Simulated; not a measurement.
# Cr2O2Br2, PBE +U: a self-consistent calculation at fixed positions

Program: an electronic-structure code (development build), plane waves with its own PAW datasets. The cell is strained, with displaced atoms. It was generated, and needn't be a real material.

## Input

Lengths are in Å, energies in eV and positions fractional. Keys for the starting density, mixing and convergence are left out.

```yaml
crystal:
  lattice:
    - [3.881774, -0.000916, -0.029508]
    - [-0.000766, 3.216286, -0.021566]
    - [-0.06386, -0.055783, 8.557333]
  atoms:
    - { symbol: Cr, position: [0.25885, 0.259218, 0.099862] }
    - { symbol: Cr, position: [0.753478, 0.755744, 0.89921] }
    - { symbol: O, position: [0.256812, 0.751706, 0.962761] }
    - { symbol: O, position: [0.769938, 0.267783, 0.030929] }
    - { symbol: Br, position: [0.239321, 0.757258, 0.324064] }
    - { symbol: Br, position: [0.763031, 0.259026, 0.682391] }
kpoints:
  mp_grid: { grid: [5, 6, 2], shift: [0.5, 0.5, 0.0] }
magnetization:
  spin_polarized: true
scf:
  occupations: { method: fermi_dirac, width: 0.0173 }
hamiltonian:
  pseudopotentials: { kind: paw }
  xc: pbe
  hubbard:
    projectors: all-electron-ortho-atomic
    sites: [{ species: Cr, l: d, u_eff: 1.18 }]
basis:
  ecutwfc: 420
```

## Result

- Free energy: -13458.5414 eV per cell, -2243.0902 eV per atom (its zero depends on the PAW datasets)
- Energy extrapolated to zero smearing: -13458.5414 eV per cell
- Valence electrons: 54
- k-points at the start of the run: 30
- Spin: collinear
- Total spin moment of the cell: about 6.0 μB

Electrons near each atom are the smooth valence density's integral over a sphere (radii in Å: Cr 1.40, O 0.95, Br 1.40). The spheres may overlap, only waves up to 11 Å⁻¹ are summed, and the values aren't ionic charges. The spin moments are the program's own, from other spheres that don't overlap.

| Atom | Electrons | Spin moment, μB |
|---|---|---|
| Cr 1 | 13.71 | 2.45 |
| Cr 2 | 13.85 | 2.39 |
| O 3 | 5.75 | -0.02 |
| O 4 | 5.77 | -0.02 |
| Br 5 | 6.13 | -0.02 |
| Br 6 | 6.17 | -0.01 |

Long-wave Fourier components of the smooth valence density, as its integral over the cell times exp(-iG·r), in electrons:

| h k l | d, Å | Re | Im |
|---|---|---|---|
| 0 0 1 | 8.556 | 27.1 | 0.40 |
| 0 0 2 | 4.278 | 10.4 | 0.67 |
| 1 0 0 | 3.881 | 0.67 | -0.02 |
| 1 0 -1 | 3.555 | 16.5 | -0.23 |
| 1 0 1 | 3.515 | -16.6 | 0.47 |
| 0 1 0 | 3.216 | -0.73 | 0.04 |
| 0 1 -1 | 3.024 | 7.01 | -0.49 |
| 0 1 1 | 2.997 | -8.23 | 0.22 |
| 1 0 -2 | 2.896 | 9.65 | -0.49 |
| 1 0 2 | 2.853 | -9.69 | 0.21 |
| 0 0 3 | 2.852 | 6.31 | 0.05 |
| 0 1 -2 | 2.587 | 22.0 | -1.18 |
| 0 1 2 | 2.554 | -22.6 | 1.01 |
| 1 -1 0 | 2.477 | 4.86 | 0.16 |

This state isn't known to be the ground state.
